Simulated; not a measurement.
# Hg4Na2, PBE: a self-consistent calculation at fixed positions

Program: an electronic-structure code (development build), plane waves with its own PAW datasets. The cell is a slab in vacuum. It was generated, and needn't be a real material.

## Input

Lengths are in Å, energies in eV and positions fractional. Keys for the starting density, mixing and convergence are left out.

```yaml
crystal:
  lattice:
    - [3.098594, 0.0, 0.0]
    - [0.177648, 4.996616, 0.0]
    - [0.0, 0.0, 19.125667]
  atoms:
    - { symbol: Hg, position: [0.434628, 0.740116, 0.180473] }
    - { symbol: Hg, position: [0.520781, 0.304696, 0.403895] }
    - { symbol: Hg, position: [0.491727, 0.722997, 0.032967] }
    - { symbol: Hg, position: [0.455789, 0.273767, 0.270005] }
    - { symbol: Na, position: [0.031458, 0.237726, 0.098878] }
    - { symbol: Na, position: [0.951069, 0.725095, 0.318005] }
kpoints:
  mp_grid: { grid: [6, 4, 1], shift: [0.0, 0.5, 0.0] }
magnetization:
  spin_polarized: false
scf:
  occupations: { method: fermi_dirac }
  lower_state_search: "off"
hamiltonian:
  pseudopotentials: { kind: paw }
  xc: pbe
basis:
  ecutwfc: 420
```

## Result

- Free energy: -58226.6020 eV per cell, -9704.4337 eV per atom (its zero depends on the PAW datasets)
- Energy extrapolated to zero smearing: -58226.5867 eV per cell
- Valence electrons: 98
- k-points at the start of the run: 12
- Spin: not polarised

Electrons near each atom are the smooth valence density's integral over a sphere (radii in Å: Hg 1.40, Na 1.40). The spheres may overlap, only waves up to 11 Å⁻¹ are summed, and the values aren't ionic charges.

| Atom | Electrons |
|---|---|
| Hg 1 | 18.62 |
| Hg 2 | 18.62 |
| Hg 3 | 18.56 |
| Hg 4 | 18.70 |
| Na 5 | 8.28 |
| Na 6 | 8.39 |

Long-wave Fourier components of the smooth valence density, as its integral over the cell times exp(-iG·r), in electrons:

| h k l | d, Å | Re | Im |
|---|---|---|---|
| 0 0 1 | 19.126 | 12.5 | -66.0 |
| 0 0 2 | 9.563 | -9.35 | -1.40 |
| 0 0 3 | 6.375 | 13.5 | -11.9 |
| 0 1 0 | 4.997 | -12.6 | 0.85 |
| 0 1 1 | 4.834 | -1.54 | 36.1 |
| 0 1 -1 | 4.834 | 6.97 | 20.4 |
| 0 0 4 | 4.781 | 3.18 | -5.29 |
| 0 1 2 | 4.428 | 23.2 | 1.55 |
| 0 1 -2 | 4.428 | -24.2 | 12.0 |
| 0 1 3 | 3.933 | -8.65 | 0.95 |
| 0 1 -3 | 3.933 | -0.29 | -5.53 |
| 0 0 5 | 3.825 | 12.2 | -14.4 |
| 0 1 4 | 3.454 | 1.14 | 8.75 |
| 0 1 -4 | 3.454 | -1.16 | 9.68 |

This state isn't known to be the ground state.
